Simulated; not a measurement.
# Br6SnCs2, a composed functional: a self-consistent calculation at fixed positions

Program: an electronic-structure code (development build), plane waves with its own PAW datasets. The cell is a known structure type with other elements put in, at an estimated volume. It was generated, and needn't be a real material.

## Input

Lengths are in Å, energies in eV and positions fractional. Keys for the starting density, mixing and convergence are left out.

```yaml
crystal:
  lattice:
    - [0.0, 5.396467, 5.396467]
    - [5.396467, 0.0, 5.396467]
    - [5.396467, 5.396467, 0.0]
  atoms:
    - { symbol: Br, position: [0.74535, 0.25465, 0.25465] }
    - { symbol: Br, position: [0.25465, 0.74535, 0.25465] }
    - { symbol: Br, position: [0.25465, 0.74535, 0.74535] }
    - { symbol: Br, position: [0.74535, 0.25465, 0.74535] }
    - { symbol: Br, position: [0.25465, 0.25465, 0.74535] }
    - { symbol: Br, position: [0.74535, 0.74535, 0.25465] }
    - { symbol: Sn, position: [0.5, 0.5, 0.5] }
    - { symbol: Cs, position: [0.25, 0.25, 0.25] }
    - { symbol: Cs, position: [0.75, 0.75, 0.75] }
kpoints:
  mp_grid: { grid: [3, 3, 3], shift: [0.0, 0.0, 0.0] }
magnetization:
  spin_polarized: false
scf:
  occupations: { method: fermi_dirac }
  lower_state_search: "off"
hamiltonian:
  pseudopotentials: { kind: paw }
  xc:
    exchange: { pbe: { weight: 1.0, kappa: 0.93, mu: 0.1009 } }
    correlation: pbe
basis:
  ecutwfc: 420
```

## Result

- Free energy: -33338.3543 eV per cell, -3704.2616 eV per atom (its zero depends on the PAW datasets)
- Energy extrapolated to zero smearing: -33338.3535 eV per cell
- Valence electrons: 74
- k-points at the start of the run: 4
- Spin: not polarised

Electrons near each atom are the smooth valence density's integral over a sphere (radii in Å: Br 1.40, Sn 1.40, Cs 1.40). The spheres may overlap, only waves up to 11 Å⁻¹ are summed, and the values aren't ionic charges.

| Atom | Electrons |
|---|---|
| Br 1 | 6.05 |
| Br 2 | 6.05 |
| Br 3 | 6.05 |
| Br 4 | 6.05 |
| Br 5 | 6.05 |
| Br 6 | 6.05 |
| Sn 7 | 12.13 |
| Cs 8 | 6.68 |
| Cs 9 | 6.68 |

Long-wave Fourier components of the smooth valence density, as its integral over the cell times exp(-iG·r), in electrons:

| h k l | d, Å | Re | Im |
|---|---|---|---|
| 0 0 1 | 6.231 | -12.9 | 0.00 |
| 0 1 0 | 6.231 | -12.9 | 0.00 |
| 1 0 0 | 6.231 | -12.9 | 0.00 |
| 1 1 1 | 6.231 | -12.9 | 0.00 |
| 0 1 1 | 5.396 | 9.72 | 0.00 |
| 1 0 1 | 5.396 | 9.72 | 0.00 |
| 1 1 0 | 5.396 | 9.72 | 0.00 |
| 0 1 -1 | 3.816 | 10.1 | 0.00 |
| 1 0 -1 | 3.816 | 10.1 | 0.00 |
| 1 1 2 | 3.816 | 10.1 | 0.00 |
| 1 2 1 | 3.816 | 10.1 | 0.00 |
| 1 -1 0 | 3.816 | 10.1 | 0.00 |
| 2 1 1 | 3.816 | 10.1 | 0.00 |
| 0 1 2 | 3.254 | -8.36 | 0.00 |

This state isn't known to be the ground state.
